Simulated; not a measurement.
# Ga2Y, a composed functional: a self-consistent calculation at fixed positions

Program: an electronic-structure code (development build), plane waves with its own PAW datasets. The cell is strained, with displaced atoms. It was generated, and needn't be a real material.

## Input

Lengths are in Å, energies in eV and positions fractional. Keys for the starting density, mixing and convergence are left out.

```yaml
crystal:
  lattice:
    - [4.140156, 0.001496, 0.012417]
    - [-2.068783, 3.575256, -0.015379]
    - [0.012105, -0.010323, 4.02807]
  atoms:
    - { symbol: Ga, position: [0.385882, 0.680366, 0.43266] }
    - { symbol: Ga, position: [0.667834, 0.332027, 0.502478] }
    - { symbol: "Y", position: [0.025246, 0.995869, 0.005199] }
kpoints:
  mp_grid: { grid: [5, 5, 5], shift: [0.0, 0.5, 0.5] }
magnetization:
  spin_polarized: false
scf:
  occupations: { method: fermi_dirac, width: 0.0541 }
  lower_state_search: "off"
hamiltonian:
  pseudopotentials: { kind: paw }
  xc: { exchange: { rpw86: 0.47, pbe: 0.53 }, correlation: pbesol }
basis:
  ecutwfc: 420
```

## Result

- Free energy: -11481.6398 eV per cell, -3827.2133 eV per atom (its zero depends on the PAW datasets)
- Energy extrapolated to zero smearing: -11481.6338 eV per cell
- Valence electrons: 37
- k-points at the start of the run: 63
- Spin: not polarised

Electrons near each atom are the smooth valence density's integral over a sphere (radii in Å: Ga 1.40, Y 1.40). The spheres may overlap, only waves up to 11 Å⁻¹ are summed, and the values aren't ionic charges.

| Atom | Electrons |
|---|---|
| Ga 1 | 12.41 |
| Ga 2 | 12.38 |
| Y 3 | 8.95 |

Long-wave Fourier components of the smooth valence density, as its integral over the cell times exp(-iG·r), in electrons:

| h k l | d, Å | Re | Im |
|---|---|---|---|
| 0 0 1 | 4.028 | -13.0 | -4.38 |
| 1 0 0 | 3.584 | -6.27 | 1.14 |
| 1 -1 0 | 3.582 | -1.72 | -0.13 |
| 0 1 0 | 3.576 | -2.90 | 0.52 |
| 1 -1 1 | 2.687 | 14.5 | -0.23 |
| 1 0 1 | 2.681 | 12.1 | -0.59 |
| 0 1 -1 | 2.681 | 8.71 | -0.77 |
| 1 0 -1 | 2.674 | 17.0 | -5.45 |
| 0 1 1 | 2.667 | 15.3 | 1.76 |
| 1 -1 -1 | 2.666 | 7.45 | -1.72 |
| 2 -1 0 | 2.070 | 15.9 | -5.02 |
| 1 1 0 | 2.067 | 16.5 | -3.25 |
| 1 -2 0 | 2.065 | 17.0 | -1.91 |
| 0 0 2 | 2.014 | 14.4 | 4.80 |

This state isn't known to be the ground state.
